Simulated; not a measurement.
# N6Mg6B2, revPBE: a self-consistent calculation at fixed positions

Program: an electronic-structure code (development build), plane waves with its own PAW datasets. The cell is a known structure type with other elements put in, at an estimated volume, with no exact symmetry. It was generated, and needn't be a real material.

## Input

Lengths are in Å, energies in eV and positions fractional. Keys for the starting density, mixing and convergence are left out.

```yaml
crystal:
  lattice:
    - [1.75327588, 2.95891638, 0.02891143]
    - [-1.71731562, 2.93816009, 0.02822308]
    - [0.0031129, 0.14923193, 15.05317034]
  atoms:
    - { symbol: "N", position: [0.354209, 0.334415, 0.245814] }
    - { symbol: "N", position: [0.656507, 0.655994, 0.748303] }
    - { symbol: "N", position: [0.993306, 0.002378, 0.081221] }
    - { symbol: "N", position: [0.010376, 0.010083, 0.58109] }
    - { symbol: "N", position: [0.018717, 0.980425, 0.413424] }
    - { symbol: "N", position: [0.008, 0.006511, 0.915587] }
    - { symbol: Mg, position: [0.341513, 0.317076, 0.119102] }
    - { symbol: Mg, position: [0.656648, 0.673379, 0.619003] }
    - { symbol: Mg, position: [0.342125, 0.32015, 0.374595] }
    - { symbol: Mg, position: [0.669455, 0.653076, 0.87655] }
    - { symbol: Mg, position: [0.971861, 0.991939, 0.254307] }
    - { symbol: Mg, position: [0.99927, 0.997833, 0.74875] }
    - { symbol: B, position: [0.996636, 0.013064, 0.998654] }
    - { symbol: B, position: [0.973127, 0.029464, 0.50219] }
kpoints:
  mp_grid: { grid: [6, 6, 2], shift: [0.5, 0.0, 0.5] }
magnetization:
  spin_polarized: false
scf:
  occupations: { method: fermi_dirac }
  lower_state_search: "off"
hamiltonian:
  pseudopotentials: { kind: paw }
  xc: revpbe
basis:
  ecutwfc: 420
```

## Result

- Free energy: -14187.7022 eV per cell, -1013.4073 eV per atom (its zero depends on the PAW datasets)
- Energy extrapolated to zero smearing: -14187.7021 eV per cell
- Valence electrons: 96
- k-points at the start of the run: 36
- Spin: not polarised

Electrons near each atom are the smooth valence density's integral over a sphere (radii in Å: N 1.02, Mg 1.40, B 1.15). The spheres may overlap, only waves up to 11 Å⁻¹ are summed, and the values aren't ionic charges.

| Atom | Electrons |
|---|---|
| N 1 | 5.12 |
| N 2 | 5.10 |
| N 3 | 5.38 |
| N 4 | 5.45 |
| N 5 | 5.24 |
| N 6 | 5.37 |
| Mg 7 | 9.85 |
| Mg 8 | 9.81 |
| Mg 9 | 9.88 |
| Mg 10 | 9.84 |
| Mg 11 | 9.94 |
| Mg 12 | 9.88 |
| B 13 | 5.20 |
| B 14 | 5.03 |

Long-wave Fourier components of the smooth valence density, as its integral over the cell times exp(-iG·r), in electrons:

| h k l | d, Å | Re | Im |
|---|---|---|---|
| 0 0 1 | 15.051 | -0.13 | -0.10 |
| 0 0 2 | 7.526 | -12.2 | 0.30 |
| 0 0 3 | 5.017 | 1.07 | 0.30 |
| 0 0 4 | 3.763 | -11.7 | -2.51 |
| 0 0 5 | 3.010 | -1.20 | 0.78 |
| 1 0 0 | 3.007 | 11.6 | 1.20 |
| 0 1 0 | 2.975 | 13.8 | -0.79 |
| 1 0 1 | 2.954 | -21.1 | 0.79 |
| 1 1 0 | 2.948 | 13.8 | 0.37 |
| 1 0 -1 | 2.943 | 21.3 | -0.49 |
| 0 1 1 | 2.924 | -23.3 | -2.13 |
| 0 1 -1 | 2.913 | 21.9 | 0.07 |
| 1 1 1 | 2.904 | 25.2 | 1.19 |
| 1 1 -1 | 2.882 | -25.4 | -0.55 |

This state isn't known to be the ground state.
